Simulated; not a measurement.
# Fe2Sb2, PBE: a self-consistent calculation at fixed positions

Program: an electronic-structure code (development build), plane waves with its own PAW datasets. The cell is a known structure type with other elements put in, at an estimated volume. It was generated, and needn't be a real material.

## Input

Lengths are in Å, energies in eV and positions fractional. Keys for the starting density, mixing and convergence are left out.

```yaml
crystal:
  lattice:
    - [5.46126969, 2.73063484, 2.73063484]
    - [2.73063484, 5.46126969, 2.73063484]
    - [2.73063484, 2.73063484, 5.46126969]
  atoms:
    - { symbol: Fe, position: [0.0, 0.0, 0.0], spin: 5.0 }
    - { symbol: Fe, position: [0.5, 0.5, 0.5], spin: 5.0 }
    - { symbol: Sb, position: [0.25, 0.25, 0.25] }
    - { symbol: Sb, position: [0.75, 0.75, 0.75] }
kpoints:
  mp_grid: { grid: [6, 6, 6], shift: [0.0, 0.0, 0.0] }
magnetization:
  spin_polarized: true
scf:
  occupations: { method: fermi_dirac }
hamiltonian:
  pseudopotentials: { kind: paw }
  xc: pbe
basis:
  ecutwfc: 420
```

## Result

- Free energy: -21928.2548 eV per cell, -5482.0637 eV per atom (its zero depends on the PAW datasets)
- Energy extrapolated to zero smearing: -21928.1315 eV per cell
- Valence electrons: 62
- k-points at the start of the run: 32
- Spin: collinear
- Total spin moment of the cell: about 5.2 μB

Electrons near each atom are the smooth valence density's integral over a sphere (radii in Å: Fe 1.40, Sb 1.40). The spheres may overlap, only waves up to 11 Å⁻¹ are summed, and the values aren't ionic charges. The spin moments are the program's own, from other spheres that don't overlap.

| Atom | Electrons | Spin moment, μB |
|---|---|---|
| Fe 1 | 15.41 | 2.63 |
| Fe 2 | 15.41 | 2.63 |
| Sb 3 | 13.17 | -0.04 |
| Sb 4 | 13.17 | -0.04 |

Long-wave Fourier components of the smooth valence density, as its integral over the cell times exp(-iG·r), in electrons:

| h k l | d, Å | Re | Im |
|---|---|---|---|
| 0 1 1 | 3.153 | 4.97 | 0.00 |
| 1 0 1 | 3.153 | 4.97 | 0.00 |
| 1 1 0 | 3.153 | 4.97 | 0.00 |
| 2 2 2 | 3.153 | 4.98 | 0.00 |
| 1 1 2 | 2.731 | 37.7 | 0.00 |
| 1 2 1 | 2.731 | 37.7 | 0.00 |
| 2 1 1 | 2.731 | 37.7 | 0.00 |
| 0 1 -1 | 1.931 | 27.5 | 0.00 |
| 1 0 -1 | 1.931 | 27.5 | 0.00 |
| 1 -1 0 | 1.931 | 27.5 | 0.00 |
| 2 3 3 | 1.931 | 27.5 | 0.00 |
| 3 2 3 | 1.931 | 27.5 | 0.00 |
| 3 3 2 | 1.931 | 27.5 | 0.00 |
| 0 0 2 | 1.647 | 4.56 | 0.00 |

This state isn't known to be the ground state.
